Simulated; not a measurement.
# Mn2C2O6, a composed functional +U: a self-consistent calculation at fixed positions

Program: an electronic-structure code (development build), plane waves with its own PAW datasets. The cell is a known structure type with other elements put in, at an estimated volume. It was generated, and needn't be a real material.

## Input

Lengths are in Å, energies in eV and positions fractional. Keys for the starting density, mixing and convergence are left out.

```yaml
crystal:
  lattice:
    - [2.32304516, 4.02362408, 0.0]
    - [-2.32304516, 4.02362408, 0.0]
    - [0.0, -2.68241639, 4.64232259]
  atoms:
    - { symbol: Mn, position: [0.0, 0.0, 0.0], spin: 4.5 }
    - { symbol: Mn, position: [0.5, 0.5, 0.5], spin: -4.5 }
    - { symbol: C, position: [0.25, 0.25, 0.75] }
    - { symbol: C, position: [0.75, 0.75, 0.25] }
    - { symbol: O, position: [0.5288, 0.9712, 0.75] }
    - { symbol: O, position: [0.25, 0.5288, 0.75] }
    - { symbol: O, position: [0.9712, 0.25, 0.75] }
    - { symbol: O, position: [0.4712, 0.0288, 0.25] }
    - { symbol: O, position: [0.75, 0.4712, 0.25] }
    - { symbol: O, position: [0.0288, 0.75, 0.25] }
kpoints:
  mp_grid: { grid: [5, 5, 4], shift: [0.5, 0.5, 0.0] }
magnetization:
  spin_polarized: true
scf:
  occupations: { method: fermi_dirac }
  lower_state_search: "off"
hamiltonian:
  pseudopotentials: { kind: paw }
  xc:
    exchange: { pbe: { weight: 1.0, kappa: 0.566, mu: 0.1848 } }
    correlation: { pbesol: 1.0 }
  hubbard:
    projectors: all-electron-ortho-atomic
    sites: [{ species: Mn, l: d, u_eff: 2.27 }]
basis:
  ecutwfc: 420
```

## Result

- Free energy: -11662.9351 eV per cell, -1166.2935 eV per atom (its zero depends on the PAW datasets)
- Energy extrapolated to zero smearing: -11662.9351 eV per cell
- Valence electrons: 74
- k-points at the start of the run: 51
- Spin: collinear
- Total spin moment of the cell: about 0.0 μB

Electrons near each atom are the smooth valence density's integral over a sphere (radii in Å: Mn 1.40, C 1.06, O 0.95). The spheres may overlap, only waves up to 11 Å⁻¹ are summed, and the values aren't ionic charges. The spin moments are the program's own, from other spheres that don't overlap.

| Atom | Electrons | Spin moment, μB |
|---|---|---|
| Mn 1 | 14.70 | 4.01 |
| Mn 2 | 14.70 | -4.01 |
| C 3 | 5.87 | 0.00 |
| C 4 | 5.87 | 0.00 |
| O 5 | 6.02 | 0.00 |
| O 6 | 6.02 | 0.00 |
| O 7 | 6.02 | 0.00 |
| O 8 | 6.02 | 0.00 |
| O 9 | 6.02 | 0.00 |
| O 10 | 6.02 | 0.00 |

Long-wave Fourier components of the smooth valence density, as its integral over the cell times exp(-iG·r), in electrons:

| h k l | d, Å | Re | Im |
|---|---|---|---|
| 1 0 -1 | 3.484 | 11.5 | 0.00 |
| 0 1 -1 | 3.484 | 11.5 | 0.00 |
| 1 1 0 | 3.484 | 11.5 | 0.00 |
| 0 1 1 | 2.633 | 27.7 | 0.00 |
| 1 0 1 | 2.633 | 27.7 | 0.00 |
| 1 1 -2 | 2.633 | 27.7 | 0.00 |
| 1 -1 0 | 2.323 | 10.8 | 0.00 |
| 2 1 -1 | 2.323 | 10.8 | 0.00 |
| 1 2 -1 | 2.323 | 10.8 | 0.00 |
| 0 0 2 | 2.321 | -7.30 | 0.00 |
| 1 -1 1 | 2.078 | -14.9 | 0.00 |
| 1 -1 -1 | 2.078 | 14.9 | 0.00 |
| 2 1 0 | 2.078 | 14.9 | 0.00 |
| 1 2 0 | 2.078 | -14.9 | 0.00 |

This state isn't known to be the ground state.
